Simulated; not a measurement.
# Si2Cu2Er2, r2SCAN +U: a self-consistent calculation at fixed positions

Program: an electronic-structure code (development build), plane waves with its own PAW datasets. The cell matches entry 1542219 of the Crystallography Open Database, at 0.965 times its volume per atom.

## Input

Lengths are in Å, energies in eV and positions fractional. Keys for the starting density, mixing and convergence are left out.

```yaml
crystal:
  lattice:
    - [4.07967731, 0.0, 0.0]
    - [-2.03983866, 3.53310529, 0.0]
    - [0.0, 0.0, 7.21181029]
  atoms:
    - { symbol: Si, position: [0.3333, 0.6667, 0.75] }
    - { symbol: Si, position: [0.6666, 0.3333, 0.25] }
    - { symbol: Cu, position: [0.3333, 0.6667, 0.25] }
    - { symbol: Cu, position: [0.6666, 0.3333, 0.75] }
    - { symbol: Er, position: [0.0, 0.0, 0.0] }
    - { symbol: Er, position: [0.0, 0.0, 0.5] }
kpoints:
  mp_grid: { grid: [5, 5, 3], shift: [0.0, 0.0, 0.0] }
magnetization:
  spin_polarized: true
scf:
  occupations: { method: gaussian, width: 0.0295 }
hamiltonian:
  pseudopotentials: { kind: paw }
  xc: r2scan
  hubbard:
    projectors: all-electron-ortho-atomic
    sites:
      - { species: Cu, l: d, u_eff: 5.89 }
      - { species: Er, l: f, u_eff: 2.99 }
basis:
  ecutwfc: 500
```

## Result

- Free energy: -38742.3018 eV per cell, -6457.0503 eV per atom (its zero depends on the PAW datasets)
- Energy extrapolated to zero smearing: -38742.3011 eV per cell
- Valence electrons: 90
- k-points at the start of the run: 18
- Spin: collinear
- Total spin moment of the cell: about 6.2 μB

Electrons near each atom are the smooth valence density's integral over a sphere (radii in Å: Si 1.40, Cu 1.40, Er 1.40). The spheres may overlap, only waves up to 11 Å⁻¹ are summed, and the values aren't ionic charges. The spin moments are the program's own, from other spheres that don't overlap.

| Atom | Electrons | Spin moment, μB |
|---|---|---|
| Si 1 | 3.63 | -0.02 |
| Si 2 | 3.63 | -0.02 |
| Cu 3 | 18.99 | 0.00 |
| Cu 4 | 18.99 | 0.00 |
| Er 5 | 19.84 | 3.05 |
| Er 6 | 19.84 | 3.05 |

Long-wave Fourier components of the smooth valence density, as its integral over the cell times exp(-iG·r), in electrons:

| h k l | d, Å | Re | Im |
|---|---|---|---|
| 0 0 2 | 3.606 | -2.96 | 0.00 |
| 0 1 0 | 3.533 | 14.3 | 0.00 |
| 1 0 0 | 3.533 | 14.3 | -0.01 |
| 1 -1 0 | 3.533 | 14.3 | -0.01 |
| 0 1 1 | 3.173 | 23.7 | 0.00 |
| 0 1 -1 | 3.173 | -23.7 | 0.00 |
| 1 0 1 | 3.173 | -23.7 | -0.01 |
| 1 0 -1 | 3.173 | 23.7 | 0.01 |
| 1 -1 1 | 3.173 | 23.7 | 0.01 |
| 1 -1 -1 | 3.173 | -23.7 | -0.01 |
| 0 1 2 | 2.524 | 39.1 | 0.00 |
| 0 1 -2 | 2.524 | 39.1 | 0.00 |
| 1 0 2 | 2.524 | 39.2 | 0.00 |
| 1 0 -2 | 2.524 | 39.2 | 0.00 |

This state isn't known to be the ground state. An open f shell has many self-consistent states, and a run often ends in a higher one.
